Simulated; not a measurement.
# Au4Ho2, PBE: a self-consistent calculation at fixed positions

Program: an electronic-structure code (development build), plane waves with its own PAW datasets. The cell is a known structure type with other elements put in, at an estimated volume. It was generated, and needn't be a real material.

## Input

Lengths are in Å, energies in eV and positions fractional. Keys for the starting density, mixing and convergence are left out.

```yaml
crystal:
  lattice:
    - [9.67850236, 0.0, 0.0]
    - [-2.41962559, 4.19091752, 0.0]
    - [0.0, 0.0, 3.16342125]
  atoms:
    - { symbol: Au, position: [0.16665, 0.6667, 0.45] }
    - { symbol: Au, position: [0.66665, 0.6667, 0.45] }
    - { symbol: Au, position: [0.33335, 0.3333, 0.55] }
    - { symbol: Au, position: [0.83335, 0.3333, 0.55] }
    - { symbol: Ho, position: [0.0, 0.0, 0.0] }
    - { symbol: Ho, position: [0.5, 0.0, 0.0] }
kpoints:
  mp_grid: { grid: [2, 4, 6], shift: [0.5, 0.0, 0.5] }
magnetization:
  spin_polarized: true
scf:
  occupations: { method: fermi_dirac }
hamiltonian:
  pseudopotentials: { kind: paw }
  xc: pbe
basis:
  ecutwfc: 420
```

## Result

- Free energy: -75240.2277 eV per cell, -12540.0379 eV per atom (its zero depends on the PAW datasets)
- Energy extrapolated to zero smearing: -75240.0867 eV per cell
- Valence electrons: 118
- k-points at the start of the run: 24
- Spin: collinear
- Total spin moment of the cell: about 7.1 μB

Electrons near each atom are the smooth valence density's integral over a sphere (radii in Å: Au 1.40, Ho 1.40). The spheres may overlap, only waves up to 11 Å⁻¹ are summed, and the values aren't ionic charges. The spin moments are the program's own, from other spheres that don't overlap.

| Atom | Electrons | Spin moment, μB |
|---|---|---|
| Au 1 | 17.87 | 0.00 |
| Au 2 | 17.87 | 0.00 |
| Au 3 | 17.87 | 0.00 |
| Au 4 | 17.87 | 0.00 |
| Ho 5 | 18.88 | 3.52 |
| Ho 6 | 18.88 | 3.52 |

Long-wave Fourier components of the smooth valence density, as its integral over the cell times exp(-iG·r), in electrons:

| h k l | d, Å | Re | Im |
|---|---|---|---|
| 0 1 0 | 4.191 | 3.08 | 0.00 |
| 2 0 0 | 4.191 | 3.09 | 0.00 |
| 2 -1 0 | 4.191 | 3.05 | 0.00 |
| 0 0 1 | 3.163 | -18.6 | 0.00 |
| 0 1 1 | 2.525 | 52.8 | 0.00 |
| 0 1 -1 | 2.525 | 31.8 | 0.00 |
| 2 0 1 | 2.525 | 31.8 | 0.00 |
| 2 0 -1 | 2.525 | 52.8 | 0.00 |
| 2 -1 1 | 2.525 | 52.8 | 0.00 |
| 2 -1 -1 | 2.525 | 31.9 | 0.00 |
| 2 1 0 | 2.420 | 60.0 | 0.00 |
| 2 -2 0 | 2.420 | 60.0 | 0.00 |
| 4 -1 0 | 2.420 | 60.0 | 0.00 |
| 0 2 0 | 2.095 | 4.53 | 0.00 |

This state isn't known to be the ground state. An open f shell has many self-consistent states, and a run often ends in a higher one.
